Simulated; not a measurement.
# F3Sn2Rb2, PBE: a self-consistent calculation at fixed positions

Program: an electronic-structure code (development build), plane waves with its own PAW datasets. The cell is a known structure type with other elements put in, at an estimated volume. It was generated, and needn't be a real material.

## Input

Lengths are in Å, energies in eV and positions fractional. Keys for the starting density, mixing and convergence are left out.

```yaml
crystal:
  lattice:
    - [3.141818, 5.441788, 0.0]
    - [-3.141818, 5.441788, 0.0]
    - [0.0, -3.627855, 5.197133]
  atoms:
    - { symbol: F, position: [0.0, 0.0, 0.5] }
    - { symbol: F, position: [0.5, 0.0, 0.5] }
    - { symbol: F, position: [0.0, 0.5, 0.5] }
    - { symbol: Sn, position: [0.2351, 0.2351, 0.7053] }
    - { symbol: Sn, position: [0.7649, 0.7649, 0.2947] }
    - { symbol: Rb, position: [0.0, 0.0, 0.0] }
    - { symbol: Rb, position: [0.5, 0.5, 0.5] }
kpoints:
  mp_grid: { grid: [4, 4, 4], shift: [0.0, 0.0, 0.5] }
magnetization:
  spin_polarized: false
scf:
  occupations: { method: fermi_dirac }
  lower_state_search: "off"
hamiltonian:
  pseudopotentials: { kind: paw }
  xc: pbe
basis:
  ecutwfc: 420
```

## Result

- Free energy: -21008.2593 eV per cell, -3001.1799 eV per atom (its zero depends on the PAW datasets)
- Energy extrapolated to zero smearing: -21008.1883 eV per cell
- Valence electrons: 67
- k-points at the start of the run: 10
- Spin: not polarised

Electrons near each atom are the smooth valence density's integral over a sphere (radii in Å: F 0.96, Sn 1.40, Rb 1.40). The spheres may overlap, only waves up to 11 Å⁻¹ are summed, and the values aren't ionic charges.

| Atom | Electrons |
|---|---|
| F 1 | 6.74 |
| F 2 | 6.74 |
| F 3 | 6.74 |
| Sn 4 | 12.31 |
| Sn 5 | 12.31 |
| Rb 6 | 7.47 |
| Rb 7 | 7.48 |

Long-wave Fourier components of the smooth valence density, as its integral over the cell times exp(-iG·r), in electrons:

| h k l | d, Å | Re | Im |
|---|---|---|---|
| 0 0 1 | 5.197 | -25.2 | 0.00 |
| 1 1 -1 | 5.138 | 8.40 | 0.00 |
| 0 1 0 | 5.138 | 8.40 | 0.00 |
| 1 0 0 | 5.138 | 8.40 | 0.00 |
| 1 1 0 | 4.462 | -15.0 | 0.00 |
| 0 1 -1 | 4.462 | -15.0 | 0.00 |
| 1 0 -1 | 4.462 | -15.0 | 0.00 |
| 0 1 1 | 3.169 | 19.1 | 0.00 |
| 1 0 1 | 3.169 | 19.1 | 0.00 |
| 1 1 -2 | 3.169 | 19.1 | 0.00 |
| 1 2 -1 | 3.142 | 20.0 | 0.00 |
| 2 1 -1 | 3.142 | 20.0 | 0.00 |
| 1 -1 0 | 3.142 | 20.0 | 0.00 |
| 0 1 -2 | 2.706 | 11.6 | 0.00 |

This state isn't known to be the ground state.
